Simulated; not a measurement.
# Au4K2O6, PBE: a self-consistent calculation at fixed positions

Program: an electronic-structure code (development build), plane waves with its own PAW datasets. The cell is a known structure type with other elements put in, at an estimated volume. It was generated, and needn't be a real material.

## Input

Lengths are in Å, energies in eV and positions fractional. Keys for the starting density, mixing and convergence are left out.

```yaml
crystal:
  lattice:
    - [3.157281, 5.46857, 0.0]
    - [-3.157281, 5.46857, 0.0]
    - [-3.157281, 1.822853, 6.507961]
  atoms:
    - { symbol: Au, position: [0.0, 0.5, 0.0] }
    - { symbol: Au, position: [0.5, 0.0, 0.0] }
    - { symbol: Au, position: [0.5, 0.5, 0.0] }
    - { symbol: Au, position: [0.0, 0.0, 0.0] }
    - { symbol: K, position: [0.1686, 0.6628, 0.5058] }
    - { symbol: K, position: [0.8314, 0.3372, 0.4942] }
    - { symbol: O, position: [0.1224, 0.7552, 0.8497] }
    - { symbol: O, position: [0.1224, 0.2727, 0.8497] }
    - { symbol: O, position: [0.6049, 0.2727, 0.8497] }
    - { symbol: O, position: [0.8776, 0.2448, 0.1503] }
    - { symbol: O, position: [0.3951, 0.7273, 0.1503] }
    - { symbol: O, position: [0.8776, 0.7273, 0.1503] }
kpoints:
  mp_grid: { grid: [4, 4, 3], shift: [0.0, 0.5, 0.5] }
magnetization:
  spin_polarized: false
scf:
  occupations: { method: fermi_dirac, width: 0.0504 }
  lower_state_search: "off"
hamiltonian:
  pseudopotentials: { kind: paw }
  xc: pbe
basis:
  ecutwfc: 420
```

## Result

- Free energy: -59065.8870 eV per cell, -4922.1573 eV per atom (its zero depends on the PAW datasets)
- Energy extrapolated to zero smearing: -59065.8388 eV per cell
- Valence electrons: 130
- k-points at the start of the run: 16
- Spin: not polarised

Electrons near each atom are the smooth valence density's integral over a sphere (radii in Å: Au 1.40, K 1.40, O 0.95). The spheres may overlap, only waves up to 11 Å⁻¹ are summed, and the values aren't ionic charges.

| Atom | Electrons |
|---|---|
| Au 1 | 18.17 |
| Au 2 | 18.17 |
| Au 3 | 18.17 |
| Au 4 | 18.20 |
| K 5 | 7.83 |
| K 6 | 7.83 |
| O 7 | 5.65 |
| O 8 | 5.65 |
| O 9 | 5.65 |
| O 10 | 5.65 |
| O 11 | 5.65 |
| O 12 | 5.65 |

Long-wave Fourier components of the smooth valence density, as its integral over the cell times exp(-iG·r), in electrons:

| h k l | d, Å | Re | Im |
|---|---|---|---|
| 0 0 1 | 6.508 | 72.5 | 0.00 |
| 1 0 0 | 5.266 | 14.2 | 0.00 |
| 0 1 1 | 5.266 | 14.2 | 0.00 |
| 1 1 0 | 5.266 | 14.2 | 0.00 |
| 1 0 -1 | 4.771 | -9.89 | 0.00 |
| 0 1 0 | 4.771 | -9.89 | 0.00 |
| 1 1 1 | 4.771 | -9.89 | 0.00 |
| 0 1 2 | 3.642 | 4.48 | 0.00 |
| 1 0 1 | 3.642 | 4.48 | 0.00 |
| 1 1 -1 | 3.642 | 4.48 | 0.00 |
| 0 0 2 | 3.254 | 51.0 | 0.00 |
| 0 1 -1 | 3.178 | -2.64 | 0.00 |
| 1 1 2 | 3.178 | -2.64 | 0.00 |
| 1 0 -2 | 3.178 | -2.64 | 0.00 |

This state isn't known to be the ground state.
